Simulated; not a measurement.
# Zn2Cr4S8Be, a composed functional: a self-consistent calculation at fixed positions

Program: an electronic-structure code (development build), plane waves with its own PAW datasets. The cell is a crystal's, with a point defect. It was generated, and needn't be a real material.

## Input

Lengths are in Å, energies in eV and positions fractional. Keys for the starting density, mixing and convergence are left out.

```yaml
crystal:
  lattice:
    - [-0.013529, 5.110534, 5.260779]
    - [4.972948, 0.048727, 5.198522]
    - [5.074584, 5.149913, -0.052909]
  atoms:
    - { symbol: Zn, position: [0.136634, 0.110579, 0.143228] }
    - { symbol: Zn, position: [0.810874, 0.856183, 0.923202] }
    - { symbol: Cr, position: [0.531804, 0.48573, 0.504678] }
    - { symbol: Cr, position: [0.979958, 0.520355, 0.48734] }
    - { symbol: Cr, position: [0.512377, 0.488273, 0.97201] }
    - { symbol: Cr, position: [0.507726, 0.019543, 0.472861] }
    - { symbol: S, position: [0.29656, 0.212621, 0.257123] }
    - { symbol: S, position: [0.286157, 0.772094, 0.710732] }
    - { symbol: S, position: [0.239762, 0.258425, 0.697199] }
    - { symbol: S, position: [0.805601, 0.259855, 0.706161] }
    - { symbol: S, position: [0.740004, 0.239919, 0.253642] }
    - { symbol: S, position: [0.74827, 0.75005, 0.715479] }
    - { symbol: S, position: [0.278522, 0.722833, 0.233014] }
    - { symbol: S, position: [0.747177, 0.748632, 0.222598] }
    - { symbol: Be, position: [0.934708, 0.511237, 0.892932] }
kpoints:
  mp_grid: { grid: [3, 3, 3], shift: [0.5, 0.5, 0.0] }
magnetization:
  spin_polarized: false
scf:
  occupations: { method: fermi_dirac }
  lower_state_search: "off"
hamiltonian:
  pseudopotentials: { kind: paw }
  xc: { exchange: rpw86, correlation: lda }
total_charge: 1
basis:
  ecutwfc: 420
```

## Result

- Free energy: -28040.4219 eV per cell, -1869.3615 eV per atom (its zero depends on the PAW datasets)
- Energy extrapolated to zero smearing: -28040.0372 eV per cell
- Valence electrons: 129
- k-points at the start of the run: 14
- Spin: not polarised

Electrons near each atom are the smooth valence density's integral over a sphere (radii in Å: Zn 1.40, Cr 1.40, S 1.32, Be 1.31). The spheres may overlap, only waves up to 11 Å⁻¹ are summed, and the values aren't ionic charges.

| Atom | Electrons |
|---|---|
| Zn 1 | 11.41 |
| Zn 2 | 12.03 |
| Cr 3 | 13.00 |
| Cr 4 | 13.28 |
| Cr 5 | 13.01 |
| Cr 6 | 13.45 |
| S 7 | 5.47 |
| S 8 | 5.28 |
| S 9 | 5.38 |
| S 10 | 5.40 |
| S 11 | 5.40 |
| S 12 | 5.66 |
| S 13 | 5.33 |
| S 14 | 5.84 |
| Be 15 | 2.01 |

Long-wave Fourier components of the smooth valence density, as its integral over the cell times exp(-iG·r), in electrons:

| h k l | d, Å | Re | Im |
|---|---|---|---|
| 0 0 1 | 5.997 | -11.7 | -3.80 |
| 1 0 0 | 5.933 | -14.1 | 7.92 |
| 1 1 1 | 5.916 | 11.1 | 2.89 |
| 0 1 0 | 5.839 | -10.4 | -0.21 |
| 1 1 0 | 5.255 | -6.60 | -4.02 |
| 1 0 1 | 5.105 | -2.55 | 0.37 |
| 0 1 1 | 5.029 | 0.77 | -2.44 |
| 1 0 -1 | 3.675 | 16.4 | 2.44 |
| 2 1 1 | 3.666 | -17.2 | -7.87 |
| 0 1 -1 | 3.658 | 17.1 | 11.5 |
| 1 1 2 | 3.614 | -19.6 | 2.91 |
| 1 2 1 | 3.593 | -16.9 | -6.08 |
| 1 -1 0 | 3.552 | 16.7 | -6.04 |
| 1 1 -1 | 3.171 | 22.1 | -0.45 |

This state isn't known to be the ground state.
